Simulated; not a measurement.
# ReBr6K2, a composed functional: a self-consistent calculation at fixed positions

Program: an electronic-structure code (development build), plane waves with its own PAW datasets. The cell is a slab in vacuum. It was generated, and needn't be a real material.

## Input

Lengths are in Å, energies in eV and positions fractional. Keys for the starting density, mixing and convergence are left out.

```yaml
crystal:
  lattice:
    - [7.363236, 0.0, 0.0]
    - [-0.012468, -7.368702, 0.0]
    - [0.0, 0.0, 18.090333]
  atoms:
    - { symbol: Re, position: [0.129027, 0.886089, 0.066038] }
    - { symbol: Br, position: [0.362037, 0.121583, 0.070519] }
    - { symbol: Br, position: [0.359873, 0.639966, 0.068305] }
    - { symbol: Br, position: [0.877236, 0.640719, 0.069739] }
    - { symbol: Br, position: [0.879103, 0.113496, 0.067716] }
    - { symbol: Br, position: [0.107431, 0.86744, 0.204975] }
    - { symbol: Br, position: [0.619578, 0.376981, 0.220077] }
    - { symbol: K, position: [0.617743, 0.878422, 0.209774] }
    - { symbol: K, position: [0.114812, 0.381099, 0.214956] }
kpoints:
  mp_grid: { grid: [3, 3, 1], shift: [0.5, 0.5, 0.0] }
magnetization:
  spin_polarized: false
scf:
  occupations: { method: fermi_dirac, width: 0.0137 }
  lower_state_search: "off"
hamiltonian:
  pseudopotentials: { kind: paw }
  xc: { exchange: r2scan, correlation: pbe }
basis:
  ecutwfc: 500
```

## Result

- Free energy: -30725.4208 eV per cell, -3413.9356 eV per atom (its zero depends on the PAW datasets)
- Energy extrapolated to zero smearing: -30725.4085 eV per cell
- Valence electrons: 75
- k-points at the start of the run: 5
- Spin: not polarised

Electrons near each atom are the smooth valence density's integral over a sphere (radii in Å: Re 1.40, Br 1.40, K 1.40). The spheres may overlap, only waves up to 11 Å⁻¹ are summed, and the values aren't ionic charges.

| Atom | Electrons |
|---|---|
| Re 1 | 13.36 |
| Br 2 | 6.15 |
| Br 3 | 6.12 |
| Br 4 | 6.10 |
| Br 5 | 6.12 |
| Br 6 | 6.15 |
| Br 7 | 6.08 |
| K 8 | 7.78 |
| K 9 | 7.78 |

Long-wave Fourier components of the smooth valence density, as the integral over the cell of the density times exp(-iG·r), in electrons:

| h k l | d, Å | Re | Im |
|---|---|---|---|
| 0 0 1 | 18.090 | 45.7 | -47.7 |
| 0 0 2 | 9.045 | -0.12 | -43.1 |
| 0 1 0 | 7.369 | 10.6 | 10.1 |
| 1 0 0 | 7.363 | 10.3 | -9.73 |
| 0 1 1 | 6.824 | 14.5 | 5.69 |
| 0 1 -1 | 6.824 | 6.49 | 13.4 |
| 1 0 1 | 6.820 | 5.86 | -13.5 |
| 1 0 -1 | 6.820 | 12.9 | -5.26 |
| 0 0 3 | 6.030 | -7.18 | -13.8 |
| 0 1 2 | 5.713 | 15.8 | -2.06 |
| 0 1 -2 | 5.713 | -0.13 | 15.1 |
| 1 0 2 | 5.710 | -1.05 | -14.6 |
| 1 0 -2 | 5.710 | 13.8 | 0.44 |
| 1 -1 0 | 5.213 | 0.21 | -8.79 |

This state isn't known to be the ground state.
